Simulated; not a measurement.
# SbLiIr2Bi2S2, r2SCAN: a self-consistent calculation at fixed positions

Program: an electronic-structure code (development build), plane waves with its own PAW datasets. The cell is a stack of two films. It was generated, and needn't be a real material.

## Input

Lengths are in Å, energies in eV and positions fractional. Keys for the starting density, mixing and convergence are left out.

```yaml
crystal:
  lattice:
    - [4.186517, -0.064201, -0.01876]
    - [2.037659, 3.832378, 0.096634]
    - [-0.047169, 0.307788, 10.772254]
  atoms:
    - { symbol: Sb, position: [0.979018, 0.964654, 0.04396] }
    - { symbol: Li, position: [0.626728, 0.654433, 0.230241] }
    - { symbol: Ir, position: [0.326338, 0.329053, 0.142486], spin: 1.0 }
    - { symbol: Ir, position: [0.956714, 0.930622, 0.313841], spin: 1.0 }
    - { symbol: Bi, position: [0.506814, 0.791844, 0.476931] }
    - { symbol: Bi, position: [0.790817, 0.200903, 0.778254] }
    - { symbol: S, position: [0.111404, 0.472167, 0.619975] }
    - { symbol: S, position: [0.482883, 0.844671, 0.907813] }
kpoints:
  mp_grid: { grid: [5, 5, 2], shift: [0.0, 0.0, 0.0] }
magnetization:
  spin_polarized: true
scf:
  occupations: { method: fermi_dirac }
hamiltonian:
  pseudopotentials: { kind: paw }
  xc: r2scan
basis:
  ecutwfc: 500
```

## Result

- Free energy: -57232.6737 eV per cell, -7154.0842 eV per atom (its zero depends on the PAW datasets)
- Energy extrapolated to zero smearing: -57232.5968 eV per cell
- Valence electrons: 94
- k-points at the start of the run: 26
- Spin: collinear, with every site's spin moment under 0.01 μB

Electrons near each atom are the smooth valence density's integral over a sphere (radii in Å: Sb 1.40, Li 1.40, Ir 1.40, Bi 1.40, S 1.32). The spheres may overlap, only waves up to 11 Å⁻¹ are summed, and the values aren't ionic charges.

| Atom | Electrons |
|---|---|
| Sb 1 | 13.23 |
| Li 2 | 3.24 |
| Ir 3 | 15.90 |
| Ir 4 | 15.83 |
| Bi 5 | 12.77 |
| Bi 6 | 12.70 |
| S 7 | 5.26 |
| S 8 | 5.37 |

Long-wave Fourier components of the smooth valence density, as its integral over the cell times exp(-iG·r), in electrons:

| h k l | d, Å | Re | Im |
|---|---|---|---|
| 0 0 1 | 10.759 | 6.98 | -15.7 |
| 0 0 2 | 5.380 | -2.52 | -3.58 |
| 0 1 0 | 3.859 | 18.2 | 1.02 |
| 1 0 0 | 3.725 | 6.84 | 2.43 |
| 0 1 1 | 3.698 | 11.8 | -19.8 |
| 1 1 0 | 3.635 | 13.4 | 9.16 |
| 0 0 3 | 3.587 | -4.93 | -12.5 |
| 0 1 -1 | 3.569 | -3.95 | -8.02 |
| 1 0 -1 | 3.557 | 16.9 | 0.10 |
| 1 0 1 | 3.484 | -3.71 | -7.41 |
| 1 1 1 | 3.464 | 18.4 | 12.4 |
| 1 1 -1 | 3.423 | -5.21 | 9.54 |
| 0 1 2 | 3.222 | -9.83 | 28.7 |
| 1 0 -2 | 3.112 | 6.77 | -8.64 |

This state isn't known to be the ground state.
